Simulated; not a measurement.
# Mg16O16, r2SCAN +U: a self-consistent calculation at fixed positions

Program: an electronic-structure code (development build), plane waves with its own PAW datasets. The cell is a crystal's, with a point defect. It was generated, and needn't be a real material.

## Input

Lengths are in Å, energies in eV and positions fractional. Keys for the starting density, mixing and convergence are left out.

```yaml
crystal:
  lattice:
    - [-4.19491223, 4.19491223, 4.19491223]
    - [4.19491223, -4.19491223, 4.19491223]
    - [4.19491223, 4.19491223, -4.19491223]
  atoms:
    - { symbol: Mg, position: [0.983514421, 0.983514421, 0.0] }
    - { symbol: Mg, position: [0.983514421, 0.25, 0.733514421] }
    - { symbol: Mg, position: [0.0, 0.5, 0.5] }
    - { symbol: Mg, position: [0.0, 0.75, 0.25] }
    - { symbol: Mg, position: [0.25, 0.983514421, 0.733514421] }
    - { symbol: Mg, position: [0.25, 0.25, 0.5] }
    - { symbol: Mg, position: [0.25, 0.516485579, 0.266485579] }
    - { symbol: Mg, position: [0.25, 0.75, 0.0] }
    - { symbol: Mg, position: [0.5, 0.0, 0.5] }
    - { symbol: Mg, position: [0.516485579, 0.25, 0.266485579] }
    - { symbol: Mg, position: [0.516485579, 0.516485579, 0.0] }
    - { symbol: Mg, position: [0.5, 0.75, 0.75] }
    - { symbol: Mg, position: [0.75, 0.0, 0.25] }
    - { symbol: Mg, position: [0.75, 0.25, 0.0] }
    - { symbol: Mg, position: [0.75, 0.5, 0.75] }
    - { symbol: Mg, position: [0.75, 0.75, 0.5] }
    - { symbol: O, position: [0.5, 0.5, 0.5] }
    - { symbol: O, position: [0.5, 0.75, 0.25] }
    - { symbol: O, position: [0.5, 0.0, 0.0] }
    - { symbol: O, position: [0.5, 0.25, 0.75] }
    - { symbol: O, position: [0.75, 0.5, 0.25] }
    - { symbol: O, position: [0.75, 0.75, 0.0] }
    - { symbol: O, position: [0.75, 0.0, 0.75] }
    - { symbol: O, position: [0.75, 0.25, 0.5] }
    - { symbol: O, position: [0.0, 0.5, 0.0] }
    - { symbol: O, position: [0.0, 0.75, 0.75] }
    - { symbol: O, position: [0.0, 0.0, 0.5] }
    - { symbol: O, position: [0.0, 0.25, 0.25] }
    - { symbol: O, position: [0.25, 0.5, 0.75] }
    - { symbol: O, position: [0.25, 0.75, 0.5] }
    - { symbol: O, position: [0.25, 0.0, 0.25] }
    - { symbol: O, position: [0.25, 0.25, 0.0], spin: 1.0 }
kpoints:
  mp_grid: { grid: [3, 3, 3], shift: [0.5, 0.5, 0.5] }
magnetization:
  spin_polarized: true
scf:
  occupations: { method: fermi_dirac, width: 0.0109 }
hamiltonian:
  pseudopotentials: { kind: paw }
  xc: r2scan
  hubbard:
    projectors: all-electron-ortho-atomic
    sites: [{ species: O, l: p, u_eff: 6.65 }]
basis:
  ecutwfc: 500
total_charge: 1
```

## Result

- Free energy: -39959.9080 eV per cell, -1248.7471 eV per atom (its zero depends on the PAW datasets)
- Energy extrapolated to zero smearing: -39959.9080 eV per cell
- Valence electrons: 255
- k-points at the start of the run: 14 (the crystal's symmetry wasn't imposed)
- Spin: collinear

Electrons near each atom are the smooth valence density's integral over a sphere (radii in Å: Mg 1.40, O 0.95). The spheres may overlap, only waves up to 11 Å⁻¹ are summed, and the values aren't ionic charges. The spin moments are the program's own, from other spheres that don't overlap.

| Atom | Electrons | Spin moment, μB |
|---|---|---|
| Mg 1 | 9.72 | 0.00 |
| Mg 2 | 9.75 | 0.00 |
| Mg 3 | 9.70 | 0.00 |
| Mg 4 | 9.70 | 0.00 |
| Mg 5 | 9.75 | 0.00 |
| Mg 6 | 9.69 | 0.00 |
| Mg 7 | 9.75 | 0.00 |
| Mg 8 | 9.69 | 0.00 |
| Mg 9 | 9.70 | 0.00 |
| Mg 10 | 9.75 | 0.00 |
| Mg 11 | 9.72 | 0.00 |
| Mg 12 | 9.70 | 0.00 |
| Mg 13 | 9.70 | 0.00 |
| Mg 14 | 9.69 | 0.00 |
| Mg 15 | 9.70 | 0.00 |
| Mg 16 | 9.69 | 0.00 |
| O 17 | 5.90 | 0.00 |
| O 18 | 5.90 | 0.01 |
| O 19 | 5.90 | 0.00 |
| O 20 | 5.90 | 0.01 |
| O 21 | 5.90 | 0.01 |
| O 22 | 5.94 | 0.00 |
| O 23 | 5.90 | 0.01 |
| O 24 | 5.94 | 0.00 |
| O 25 | 5.90 | 0.00 |
| O 26 | 5.90 | 0.01 |
| O 27 | 5.90 | 0.00 |
| O 28 | 5.90 | 0.01 |
| O 29 | 5.90 | 0.01 |
| O 30 | 5.94 | 0.00 |
| O 31 | 5.90 | 0.01 |
| O 32 | 5.53 | 0.83 |

Long-wave Fourier components of the smooth valence density, as its integral over the cell times exp(-iG·r), in electrons:

| h k l | d, Å | Re | Im |
|---|---|---|---|
| 0 0 1 | 5.933 | -3.93 | 0.00 |
| 0 1 0 | 5.933 | 0.00 | 3.90 |
| 0 1 -1 | 5.933 | 0.00 | 3.90 |
| 1 0 0 | 5.933 | 0.00 | 3.90 |
| 1 0 -1 | 5.933 | 0.00 | 3.90 |
| 1 -1 0 | 5.933 | -3.93 | 0.00 |
| 1 1 -1 | 4.195 | -0.07 | 0.00 |
| 1 -1 1 | 4.195 | -0.14 | 0.00 |
| 1 -1 -1 | 4.195 | -0.14 | 0.00 |
| 2 -1 -1 | 3.425 | 0.00 | 3.15 |
| 0 1 1 | 3.425 | 0.00 | 3.15 |
| 0 1 -2 | 3.425 | 0.00 | 3.15 |
| 0 2 -1 | 3.425 | 3.03 | 0.00 |
| 1 0 1 | 3.425 | 0.00 | 3.15 |

This state isn't known to be the ground state.
